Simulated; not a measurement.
# Cl12Br4Sb2I5, r2SCAN: a self-consistent calculation at fixed positions

Program: an electronic-structure code (development build), plane waves with its own PAW datasets. The cell is a crystal's, with a point defect. It was generated, and needn't be a real material.

## Input

Lengths are in Å, energies in eV and positions fractional. Keys for the starting density, mixing and convergence are left out.

```yaml
crystal:
  lattice:
    - [5.972765, -0.101784, -7.524524]
    - [1.061236, 6.990759, -0.033752]
    - [7.731425, 0.085104, 7.469901]
  atoms:
    - { symbol: Cl, position: [0.150959, 0.723915, 0.57424] }
    - { symbol: Cl, position: [0.640107, 0.708329, 0.071501] }
    - { symbol: Cl, position: [0.37117, 0.299981, 0.917183] }
    - { symbol: Cl, position: [0.869553, 0.31472, 0.419086] }
    - { symbol: Cl, position: [0.184866, 0.227473, 0.681082] }
    - { symbol: Cl, position: [0.695909, 0.222188, 0.177582] }
    - { symbol: Cl, position: [0.329557, 0.773134, 0.835879] }
    - { symbol: Cl, position: [0.825495, 0.785924, 0.316036] }
    - { symbol: Br, position: [0.300456, 0.255081, 0.18977] }
    - { symbol: Br, position: [0.799431, 0.244339, 0.705166] }
    - { symbol: Br, position: [0.205538, 0.743681, 0.302397] }
    - { symbol: Br, position: [0.701004, 0.756464, 0.798098] }
    - { symbol: Sb, position: [0.246605, 0.505492, 0.752302] }
    - { symbol: Sb, position: [0.747486, 0.495186, 0.249261] }
    - { symbol: I, position: [0.247017, 0.231205, 0.421484] }
    - { symbol: I, position: [0.743253, 0.23024, 0.918506] }
    - { symbol: I, position: [0.745559, 0.768436, 0.590827] }
    - { symbol: I, position: [0.004995, 0.994459, 0.98993] }
    - { symbol: I, position: [0.508645, 0.993616, 0.506226] }
    - { symbol: Cl, position: [0.433685, 0.477322, 0.63582] }
    - { symbol: Cl, position: [0.940791, 0.486621, 0.154722] }
    - { symbol: Cl, position: [0.05593, 0.509385, 0.852791] }
    - { symbol: Cl, position: [0.556773, 0.530179, 0.347333] }
kpoints:
  mp_grid: { grid: [2, 3, 2], shift: [0.0, 0.5, 0.0] }
magnetization:
  spin_polarized: false
scf:
  occupations: { method: fermi_dirac, width: 0.1084 }
  lower_state_search: "off"
hamiltonian:
  pseudopotentials: { kind: paw }
  xc: r2scan
basis:
  ecutwfc: 500
```

## Result

- Free energy: -74819.2397 eV per cell, -3253.0104 eV per atom (its zero depends on the PAW datasets)
- Energy extrapolated to zero smearing: -74819.0977 eV per cell
- Valence electrons: 227
- k-points at the start of the run: 8
- Spin: not polarised

Electrons near each atom are the smooth valence density's integral over a sphere (radii in Å: Cl 1.28, Br 1.40, Sb 1.40, I 1.40). The spheres may overlap, only waves up to 11 Å⁻¹ are summed, and the values aren't ionic charges.

| Atom | Electrons |
|---|---|
| Cl 1 | 6.22 |
| Cl 2 | 6.25 |
| Cl 3 | 6.27 |
| Cl 4 | 6.31 |
| Cl 5 | 6.29 |
| Cl 6 | 6.33 |
| Cl 7 | 6.24 |
| Cl 8 | 6.24 |
| Br 9 | 5.95 |
| Br 10 | 6.09 |
| Br 11 | 5.84 |
| Br 12 | 6.19 |
| Sb 13 | 13.51 |
| Sb 14 | 13.65 |
| I 15 | 14.92 |
| I 16 | 14.95 |
| I 17 | 15.13 |
| I 18 | 14.91 |
| I 19 | 15.04 |
| Cl 20 | 6.30 |
| Cl 21 | 6.35 |
| Cl 22 | 6.33 |
| Cl 23 | 6.32 |

Long-wave Fourier components of the smooth valence density, as its integral over the cell times exp(-iG·r), in electrons:

| h k l | d, Å | Re | Im |
|---|---|---|---|
| 0 0 1 | 10.620 | -12.6 | 9.92 |
| 1 0 0 | 9.515 | -0.94 | 15.7 |
| 1 0 -1 | 7.501 | 4.52 | 14.8 |
| 0 1 0 | 6.992 | -17.7 | -12.8 |
| 1 0 1 | 6.735 | 40.4 | 12.0 |
| 0 1 1 | 6.197 | -8.40 | -8.89 |
| 1 1 0 | 5.920 | -13.6 | 1.64 |
| 0 1 -1 | 5.538 | 5.47 | -15.5 |
| 1 -1 0 | 5.387 | 13.0 | 4.07 |
| 0 0 2 | 5.310 | 0.38 | 12.5 |
| 1 1 1 | 5.252 | 16.1 | 7.74 |
| 1 -1 -1 | 5.136 | 31.2 | 4.30 |
| 1 1 -1 | 5.093 | 68.6 | -2.53 |
| 1 0 -2 | 4.866 | -14.6 | 0.58 |

This state isn't known to be the ground state.
